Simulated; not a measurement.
# SH2, PBE: a self-consistent calculation at fixed positions

Program: an electronic-structure code (development build), plane waves with its own PAW datasets. The system is an isolated atom, molecule or cluster in a periodic box.

## Input

Lengths are in Å, energies in eV and positions fractional. Keys for the starting density, mixing and convergence are left out.

```yaml
crystal:
  lattice:
    - [10.909904, 0.0, 0.0]
    - [0.0, 11.128073, 0.0]
    - [0.0, 0.0, 11.882315]
  atoms:
    - { symbol: S, position: [0.509826684, 0.452166635, 0.482664581] }
    - { symbol: H, position: [0.461208726, 0.547833365, 0.423464895] }
    - { symbol: H, position: [0.538791274, 0.508135849, 0.576535105] }
kpoints:
  mp_grid: { grid: [1, 1, 1], shift: [0.0, 0.0, 0.0] }
magnetization:
  spin_polarized: false
scf:
  occupations: { method: gaussian, width: 0.0384 }
  lower_state_search: "off"
hamiltonian:
  pseudopotentials: { kind: paw }
  xc: pbe
basis:
  ecutwfc: 420
```

## Result

- Free energy: -934.0285 eV per cell, -311.3428 eV per atom (its zero depends on the PAW datasets)
- Energy extrapolated to zero smearing: -934.0285 eV per cell
- Valence electrons: 8
- k-points at the start of the run: 1
- Spin: not polarised

Electrons near each atom are the smooth valence density's integral over a sphere (radii in Å: S 1.32, H 0.66). The spheres may overlap, only waves up to 11 Å⁻¹ are summed, and the values aren't ionic charges.

| Atom | Electrons |
|---|---|
| S 1 | 5.61 |
| H 2 | 0.72 |
| H 3 | 0.78 |

Long-wave Fourier components of the smooth valence density, as its integral over the cell times exp(-iG·r), in electrons:

| h k l | d, Å | Re | Im |
|---|---|---|---|
| 0 0 1 | 11.882 | -7.40 | -0.64 |
| 0 1 0 | 11.128 | -7.26 | -1.43 |
| 1 0 0 | 10.910 | -7.44 | 0.36 |
| 0 1 1 | 8.122 | 6.63 | 1.93 |
| 0 1 -1 | 8.122 | 6.80 | 0.81 |
| 1 0 1 | 8.036 | 6.80 | 0.26 |
| 1 0 -1 | 8.036 | 6.97 | -0.92 |
| 1 1 0 | 7.790 | 6.87 | 0.99 |
| 1 -1 0 | 7.790 | 6.64 | -1.66 |
| 1 1 1 | 6.515 | -6.19 | -1.52 |
| 1 1 -1 | 6.515 | -6.53 | -0.39 |
| 1 -1 1 | 6.515 | -6.14 | 1.11 |
| 1 -1 -1 | 6.515 | -6.15 | 2.04 |
| 0 0 2 | 5.941 | 5.85 | 1.08 |

This state isn't known to be the ground state.
